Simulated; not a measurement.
# Hf6Si6Rh4, a composed functional: a self-consistent calculation at fixed positions

Program: an electronic-structure code (development build), plane waves with its own PAW datasets. The cell is a known structure type with other elements put in, at an estimated volume. It was generated, and needn't be a real material.

## Input

Lengths are in Å, energies in eV and positions fractional. Keys for the starting density, mixing and convergence are left out.

```yaml
crystal:
  lattice:
    - [3.915958, 0.0, 0.0]
    - [1.957979, -5.040352, 0.0]
    - [0.0, 0.0, -13.291361]
  atoms:
    - { symbol: Hf, position: [0.1337, 0.7326, 0.75] }
    - { symbol: Hf, position: [0.8663, 0.2674, 0.25] }
    - { symbol: Si, position: [0.8342, 0.3316, 0.75] }
    - { symbol: Si, position: [0.1658, 0.6684, 0.25] }
    - { symbol: Si, position: [0.109, 0.782, 0.9612] }
    - { symbol: Si, position: [0.891, 0.218, 0.4612] }
    - { symbol: Si, position: [0.891, 0.218, 0.0388] }
    - { symbol: Si, position: [0.109, 0.782, 0.5388] }
    - { symbol: Rh, position: [0.7166, 0.5668, 0.9156] }
    - { symbol: Rh, position: [0.2834, 0.4332, 0.4156] }
    - { symbol: Rh, position: [0.2834, 0.4332, 0.0844] }
    - { symbol: Rh, position: [0.7166, 0.5668, 0.5844] }
    - { symbol: Hf, position: [0.4268, 0.1464, 0.8823] }
    - { symbol: Hf, position: [0.5732, 0.8536, 0.3823] }
    - { symbol: Hf, position: [0.5732, 0.8536, 0.1177] }
    - { symbol: Hf, position: [0.4268, 0.1464, 0.6177] }
kpoints:
  mp_grid: { grid: [5, 4, 2], shift: [0.5, 0.0, 0.0] }
magnetization:
  spin_polarized: false
scf:
  occupations: { method: fermi_dirac }
  lower_state_search: "off"
hamiltonian:
  pseudopotentials: { kind: paw }
  xc:
    exchange: { pbe: { weight: 1.0, kappa: 0.748, mu: 0.2567 } }
    correlation: pbe
basis:
  ecutwfc: 420
```

## Result

- Free energy: -124193.8670 eV per cell, -7762.1167 eV per atom (its zero depends on the PAW datasets)
- Energy extrapolated to zero smearing: -124193.6844 eV per cell
- Valence electrons: 248
- k-points at the start of the run: 22
- Spin: not polarised

Electrons near each atom are the smooth valence density's integral over a sphere (radii in Å: Hf 1.40, Si 1.40, Rh 1.40). The spheres may overlap, only waves up to 11 Å⁻¹ are summed, and the values aren't ionic charges.

| Atom | Electrons |
|---|---|
| Hf 1 | 23.91 |
| Hf 2 | 23.91 |
| Si 3 | 3.69 |
| Si 4 | 3.69 |
| Si 5 | 4.06 |
| Si 6 | 4.06 |
| Si 7 | 4.06 |
| Si 8 | 4.06 |
| Rh 9 | 16.71 |
| Rh 10 | 16.71 |
| Rh 11 | 16.71 |
| Rh 12 | 16.71 |
| Hf 13 | 23.97 |
| Hf 14 | 23.97 |
| Hf 15 | 23.97 |
| Hf 16 | 23.97 |

Long-wave Fourier components of the smooth valence density, as its integral over the cell times exp(-iG·r), in electrons:

| h k l | d, Å | Re | Im |
|---|---|---|---|
| 0 0 2 | 6.646 | -3.86 | 0.00 |
| 0 1 0 | 5.040 | -3.86 | 0.00 |
| 0 1 1 | 4.713 | -6.18 | 0.00 |
| 0 1 -1 | 4.713 | 6.18 | 0.00 |
| 0 1 2 | 4.016 | -10.9 | 0.00 |
| 0 1 -2 | 4.016 | -10.9 | 0.00 |
| 1 0 0 | 3.650 | -47.0 | 0.00 |
| 1 1 0 | 3.650 | -47.0 | 0.00 |
| 1 0 1 | 3.520 | 25.6 | 0.00 |
| 1 0 -1 | 3.520 | -25.6 | 0.00 |
| 1 1 1 | 3.520 | -25.6 | 0.00 |
| 1 1 -1 | 3.520 | 25.6 | 0.00 |
| 0 1 3 | 3.328 | 58.4 | 0.00 |
| 0 1 -3 | 3.328 | -58.4 | 0.00 |

This state isn't known to be the ground state.
